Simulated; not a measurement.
# HgTi2, r2SCAN +U: a self-consistent calculation at fixed positions

Program: an electronic-structure code (development build), plane waves with its own PAW datasets. The cell is a known structure type with other elements put in, at an estimated volume. It was generated, and needn't be a real material.

## Input

Lengths are in Å, energies in eV and positions fractional. Keys for the starting density, mixing and convergence are left out.

```yaml
crystal:
  lattice:
    - [0.0, 2.879484, 2.879484]
    - [2.879484, 0.0, 2.879484]
    - [2.879484, 2.879484, 0.0]
  atoms:
    - { symbol: Hg, position: [0.0, 0.0, 0.0] }
    - { symbol: Ti, position: [0.25, 0.25, 0.25] }
    - { symbol: Ti, position: [0.75, 0.75, 0.75] }
kpoints:
  mp_grid: { grid: [5, 5, 5], shift: [0.0, 0.0, 0.0] }
magnetization:
  spin_polarized: false
scf:
  occupations: { method: fermi_dirac }
  lower_state_search: "off"
hamiltonian:
  pseudopotentials: { kind: paw }
  xc: r2scan
  hubbard:
    projectors: all-electron-ortho-atomic
    sites: [{ species: Ti, l: d, u_eff: 5.52 }]
basis:
  ecutwfc: 500
```

## Result

- Free energy: -18822.0775 eV per cell, -6274.0258 eV per atom (its zero depends on the PAW datasets)
- Energy extrapolated to zero smearing: -18822.0331 eV per cell
- Valence electrons: 44
- k-points at the start of the run: 10
- Spin: not polarised

Electrons near each atom are the smooth valence density's integral over a sphere (radii in Å: Hg 1.40, Ti 1.40). The spheres may overlap, only waves up to 11 Å⁻¹ are summed, and the values aren't ionic charges.

| Atom | Electrons |
|---|---|
| Hg 1 | 19.51 |
| Ti 2 | 11.41 |
| Ti 3 | 11.41 |

Eigenvalues of the Hubbard occupation matrices (for one spin):

- Ti 2 3d: 0.12 0.12 0.12 0.60 0.60
- Ti 3 3d: 0.12 0.12 0.12 0.60 0.60

Long-wave Fourier components of the smooth valence density, as its integral over the cell times exp(-iG·r), in electrons:

| h k l | d, Å | Re | Im |
|---|---|---|---|
| 0 0 1 | 3.325 | 13.5 | 0.00 |
| 0 1 0 | 3.325 | 13.5 | 0.00 |
| 1 0 0 | 3.325 | 13.5 | 0.00 |
| 1 1 1 | 3.325 | 13.5 | 0.00 |
| 0 1 1 | 2.880 | -2.19 | 0.00 |
| 1 0 1 | 2.880 | -2.19 | 0.00 |
| 1 1 0 | 2.880 | -2.19 | 0.00 |
| 0 1 -1 | 2.036 | 17.7 | 0.00 |
| 1 0 -1 | 2.036 | 17.7 | 0.00 |
| 1 1 2 | 2.036 | 17.7 | 0.00 |
| 1 2 1 | 2.036 | 17.7 | 0.00 |
| 1 -1 0 | 2.036 | 17.7 | 0.00 |
| 2 1 1 | 2.036 | 17.7 | 0.00 |
| 0 1 2 | 1.736 | 5.88 | 0.00 |

A later search on this cell and these settings reached a lower state, so the state above isn't the ground state.
